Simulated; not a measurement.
# H8As3, PBE: a self-consistent calculation at fixed positions

Program: an electronic-structure code (development build), plane waves with its own PAW datasets. The cell is a crystal's, with a point defect. It was generated, and needn't be a real material.

## Input

Lengths are in Å, energies in eV and positions fractional. Keys for the starting density, mixing and convergence are left out.

```yaml
crystal:
  lattice:
    - [-2.16649, -0.002871, 2.133434]
    - [2.144489, -4.333367, 2.117176]
    - [2.178336, 4.361472, 2.139538]
  atoms:
    - { symbol: H, position: [0.002607, 0.136239, 0.375632] }
    - { symbol: H, position: [0.001515, 0.629216, 0.875229] }
    - { symbol: H, position: [0.494803, 0.128282, 0.876499] }
    - { symbol: H, position: [0.48886, 0.625782, 0.380201] }
    - { symbol: H, position: [0.014663, 0.378163, 0.128778] }
    - { symbol: H, position: [0.998286, 0.867246, 0.623117] }
    - { symbol: H, position: [0.514276, 0.365283, 0.626054] }
    - { symbol: H, position: [0.490858, 0.873073, 0.118288] }
    - { symbol: As, position: [0.013285, 0.004824, 0.004711] }
    - { symbol: As, position: [0.998619, 0.505712, 0.50018] }
    - { symbol: As, position: [0.485819, 0.503618, 0.996767] }
kpoints:
  mp_grid: { grid: [6, 4, 4], shift: [0.5, 0.5, 0.0] }
magnetization:
  spin_polarized: true
scf:
  occupations: { method: fermi_dirac }
hamiltonian:
  pseudopotentials: { kind: paw }
  xc: pbe
total_charge: -1
basis:
  ecutwfc: 420
```

## Result

- Free energy: -14674.3857 eV per cell, -1334.0351 eV per atom (its zero depends on the PAW datasets)
- Energy extrapolated to zero smearing: -14674.3502 eV per cell
- Valence electrons: 54
- k-points at the start of the run: 48
- Spin: collinear, with every site's spin moment under 0.01 μB

Electrons near each atom are the smooth valence density's integral over a sphere (radii in Å: H 0.66, As 1.40). The spheres may overlap, only waves up to 11 Å⁻¹ are summed, and the values aren't ionic charges.

| Atom | Electrons |
|---|---|
| H 1 | 0.66 |
| H 2 | 0.74 |
| H 3 | 0.69 |
| H 4 | 0.69 |
| H 5 | 0.74 |
| H 6 | 0.66 |
| H 7 | 0.68 |
| H 8 | 0.70 |
| As 9 | 14.55 |
| As 10 | 14.56 |
| As 11 | 14.56 |

Long-wave Fourier components of the smooth valence density, as its integral over the cell times exp(-iG·r), in electrons:

| h k l | d, Å | Re | Im |
|---|---|---|---|
| 0 0 1 | 4.996 | 12.6 | -0.08 |
| 0 1 0 | 4.954 | -12.6 | 0.34 |
| 0 1 -1 | 4.347 | 12.2 | 0.09 |
| 1 0 0 | 3.040 | 10.1 | -1.77 |
| 0 1 1 | 3.033 | 10.1 | -0.88 |
| 0 1 -2 | 2.624 | -9.10 | 1.26 |
| 1 0 -1 | 2.613 | -9.00 | -1.24 |
| 0 2 -1 | 2.606 | 9.20 | -0.14 |
| 1 -1 0 | 2.605 | 8.92 | 0.08 |
| 1 0 1 | 2.582 | -9.18 | -2.20 |
| 1 1 0 | 2.578 | 8.91 | -0.14 |
| 0 0 2 | 2.498 | 26.4 | -0.18 |
| 1 1 -1 | 2.494 | 26.3 | -0.56 |
| 1 -1 1 | 2.489 | 26.4 | 0.81 |

This state isn't known to be the ground state.
